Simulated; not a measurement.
# LaIr3B2, r2SCAN: a self-consistent calculation at fixed positions

Program: an electronic-structure code (development build), plane waves with its own PAW datasets. The cell is disordered. It was generated, and needn't be a real material.

## Input

Lengths are in Å, energies in eV and positions fractional. Keys for the starting density, mixing and convergence are left out.

```yaml
crystal:
  lattice:
    - [4.453529, -0.772205, 0.654987]
    - [0.199381, 4.563547, -0.046505]
    - [0.113388, 0.073678, 4.232479]
  atoms:
    - { symbol: La, position: [0.012098, 0.327554, 0.528385] }
    - { symbol: Ir, position: [0.935692, 0.817635, 0.933894] }
    - { symbol: Ir, position: [0.475038, 0.493721, 0.883429] }
    - { symbol: Ir, position: [0.510145, 0.769336, 0.376926] }
    - { symbol: B, position: [0.405765, 0.953671, 0.861129] }
    - { symbol: B, position: [0.587244, 0.219158, 0.232471] }
kpoints:
  mp_grid: { grid: [4, 4, 4], shift: [0.5, 0.0, 0.0] }
magnetization:
  spin_polarized: false
scf:
  occupations: { method: fermi_dirac }
  lower_state_search: "off"
hamiltonian:
  pseudopotentials: { kind: paw }
  xc: r2scan
basis:
  ecutwfc: 500
```

## Result

- Free energy: -42422.0830 eV per cell, -7070.3472 eV per atom (its zero depends on the PAW datasets)
- Energy extrapolated to zero smearing: -42422.0210 eV per cell
- Valence electrons: 68
- k-points at the start of the run: 32
- Spin: not polarised

Electrons near each atom are the smooth valence density's integral over a sphere (radii in Å: La 1.40, Ir 1.40, B 1.15). The spheres may overlap, only waves up to 11 Å⁻¹ are summed, and the values aren't ionic charges.

| Atom | Electrons |
|---|---|
| La 1 | 8.56 |
| Ir 2 | 16.33 |
| Ir 3 | 16.68 |
| Ir 4 | 16.54 |
| B 5 | 2.94 |
| B 6 | 2.90 |

Long-wave Fourier components of the smooth valence density, as its integral over the cell times exp(-iG·r), in electrons:

| h k l | d, Å | Re | Im |
|---|---|---|---|
| 0 1 0 | 4.529 | -6.96 | 17.3 |
| 1 0 0 | 4.465 | -10.8 | 3.37 |
| 0 0 1 | 4.174 | 7.29 | 5.49 |
| 1 -1 0 | 3.411 | 14.1 | 7.66 |
| 1 0 1 | 3.344 | 4.78 | 7.75 |
| 0 1 1 | 3.116 | 0.82 | -0.88 |
| 0 1 -1 | 3.024 | -4.44 | 10.1 |
| 1 1 0 | 2.990 | 5.69 | -0.98 |
| 1 0 -1 | 2.820 | 2.42 | -3.07 |
| 1 -1 1 | 2.790 | 21.2 | -6.06 |
| 1 1 1 | 2.600 | 0.45 | 22.8 |
| 1 -1 -1 | 2.513 | 5.99 | -21.0 |
| 1 1 -1 | 2.290 | 14.5 | 9.22 |
| 0 2 0 | 2.264 | -5.61 | 9.43 |

This state isn't known to be the ground state.
